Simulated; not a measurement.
# Mg8Ca4, r2SCAN: a self-consistent calculation at fixed positions

Program: an electronic-structure code (development build), plane waves with its own PAW datasets. The cell is strained, with displaced atoms. It was generated, and needn't be a real material.

## Input

Lengths are in Å, energies in eV and positions fractional. Keys for the starting density, mixing and convergence are left out.

```yaml
crystal:
  lattice:
    - [3.15346, 5.348733, 0.001875]
    - [-3.083081, 5.3081, 0.080502]
    - [-0.127552, 0.077153, 10.235829]
  atoms:
    - { symbol: Mg, position: [0.034624, 0.014196, 0.040694] }
    - { symbol: Mg, position: [0.036015, 0.011692, 0.522893] }
    - { symbol: Mg, position: [0.879664, 0.808132, 0.306701] }
    - { symbol: Mg, position: [0.167313, 0.66001, 0.746489] }
    - { symbol: Mg, position: [0.330099, 0.881695, 0.200653] }
    - { symbol: Mg, position: [0.080014, 0.214865, 0.77969] }
    - { symbol: Mg, position: [0.756622, 0.398929, 0.233241] }
    - { symbol: Mg, position: [0.65691, 0.180066, 0.807346] }
    - { symbol: Ca, position: [0.418815, 0.311594, 0.071192] }
    - { symbol: Ca, position: [0.717035, 0.593236, 0.609868] }
    - { symbol: Ca, position: [0.342798, 0.391255, 0.465227] }
    - { symbol: Ca, position: [0.680216, 0.662935, 0.956962] }
kpoints:
  mp_grid: { grid: [4, 4, 2], shift: [0.5, 0.0, 0.0] }
magnetization:
  spin_polarized: false
scf:
  occupations: { method: fermi_dirac }
  lower_state_search: "off"
hamiltonian:
  pseudopotentials: { kind: paw }
  xc: r2scan
basis:
  ecutwfc: 500
```

## Result

- Free energy: -22695.8376 eV per cell, -1891.3198 eV per atom (its zero depends on the PAW datasets)
- Energy extrapolated to zero smearing: -22695.7137 eV per cell
- Valence electrons: 120
- k-points at the start of the run: 16
- Spin: not polarised

Electrons near each atom are the smooth valence density's integral over a sphere (radii in Å: Mg 1.40, Ca 1.40). The spheres may overlap, only waves up to 11 Å⁻¹ are summed, and the values aren't ionic charges.

| Atom | Electrons |
|---|---|
| Mg 1 | 9.01 |
| Mg 2 | 8.84 |
| Mg 3 | 8.81 |
| Mg 4 | 8.87 |
| Mg 5 | 8.99 |
| Mg 6 | 8.95 |
| Mg 7 | 8.91 |
| Mg 8 | 8.92 |
| Ca 9 | 8.42 |
| Ca 10 | 8.40 |
| Ca 11 | 8.34 |
| Ca 12 | 8.41 |

Long-wave Fourier components of the smooth valence density, as its integral over the cell times exp(-iG·r), in electrons:

| h k l | d, Å | Re | Im |
|---|---|---|---|
| 0 0 1 | 10.232 | 6.47 | 1.66 |
| 1 0 0 | 5.413 | 10.4 | 3.22 |
| 0 1 0 | 5.350 | 0.93 | -2.78 |
| 1 1 0 | 5.328 | 17.4 | -4.34 |
| 0 0 2 | 5.116 | -9.29 | -5.86 |
| 1 0 -1 | 4.813 | -9.62 | -3.58 |
| 0 1 1 | 4.799 | 13.4 | -9.58 |
| 1 0 1 | 4.757 | -5.87 | 8.23 |
| 1 1 1 | 4.756 | -1.92 | -7.44 |
| 1 1 -1 | 4.696 | 4.19 | -5.28 |
| 0 1 -1 | 4.685 | -1.71 | 0.09 |
| 0 1 2 | 3.753 | 5.92 | -2.46 |
| 1 0 -2 | 3.744 | 3.30 | -6.75 |
| 1 1 2 | 3.719 | -13.6 | -5.17 |

This state isn't known to be the ground state.
